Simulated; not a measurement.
# O3PbTi, a composed functional: a self-consistent calculation at fixed positions

Program: an electronic-structure code (development build), plane waves with its own PAW datasets. The cell is strained, with displaced atoms. It was generated, and needn't be a real material.

## Input

Lengths are in Å, energies in eV and positions fractional. Keys for the starting density, mixing and convergence are left out.

```yaml
crystal:
  lattice:
    - [3.93796276, 0.0071362, 0.00654279]
    - [0.0071362, 3.99666833, 0.00548038]
    - [0.00692977, 0.00580452, 4.17014396]
  atoms:
    - { symbol: O, position: [0.51112996, 0.99528916, 0.61830486] }
    - { symbol: O, position: [0.99434301, 0.5030873, 0.61409844] }
    - { symbol: O, position: [0.51117054, 0.4954098, 0.13037675] }
    - { symbol: Pb, position: [0.00112828, 0.01028018, 0.00518007] }
    - { symbol: Ti, position: [0.48820012, 0.49870018, 0.53616056], spin: 1.0 }
kpoints:
  mp_grid: { grid: [3, 3, 3], shift: [0, 0, 0] }
magnetization:
  spin_polarized: true
scf:
  occupations: { method: fermi_dirac }
hamiltonian:
  pseudopotentials: { kind: paw }
  xc:
    exchange: pbe
    correlation: pbe
    exx: { coeff: 0.192, omega: 0.327 }
basis:
  ecutwfc: 420
```

## Result

The hybrid ran on the mesh above. Its free energy and density were then corrected to a 5×5×4 mesh, by adding the change that a PBE run showed between the two meshes.

- Free energy: -16114.0992 eV per cell, -3222.8198 eV per atom (its zero depends on the PAW datasets)
- Valence electrons: 44
- k-points at the start of the run: 14
- Spin: collinear, with every site's spin moment under 0.01 μB

Electrons near each atom are the smooth valence density's integral over a sphere (radii in Å: O 0.95, Pb 1.40, Ti 1.40). The spheres may overlap, only waves up to 11 Å⁻¹ are summed, and the values aren't ionic charges.

| Atom | Electrons |
|---|---|
| O 1 | 5.70 |
| O 2 | 5.72 |
| O 3 | 5.76 |
| Pb 4 | 11.78 |
| Ti 5 | 12.06 |

Long-wave Fourier components of the smooth valence density, as the integral over the cell of the density times exp(-iG·r), in electrons:

| h k l | d, Å | Re | Im |
|---|---|---|---|
| 0 0 1 | 4.170 | -3.17 | 4.78 |
| 0 1 0 | 3.997 | -4.34 | -0.56 |
| 1 0 0 | 3.938 | -4.27 | 0.20 |
| 0 1 1 | 2.889 | 10.7 | 0.87 |
| 0 1 -1 | 2.881 | 11.2 | -2.16 |
| 1 0 1 | 2.868 | 10.8 | 1.64 |
| 1 0 -1 | 2.858 | 10.7 | -1.03 |
| 1 1 0 | 2.810 | 9.32 | -0.01 |
| 1 -1 0 | 2.800 | 9.31 | 0.61 |
| 1 1 1 | 2.335 | 7.65 | -7.58 |
| 1 1 -1 | 2.326 | 8.19 | 5.51 |
| 1 -1 1 | 2.325 | 7.40 | -6.93 |
| 1 -1 -1 | 2.324 | 8.32 | 6.08 |
| 0 0 2 | 2.085 | 9.54 | -12.1 |

This state isn't known to be the ground state. A hybrid can settle in a wrong state on a partly filled d or f shell, so these values are doubtful.
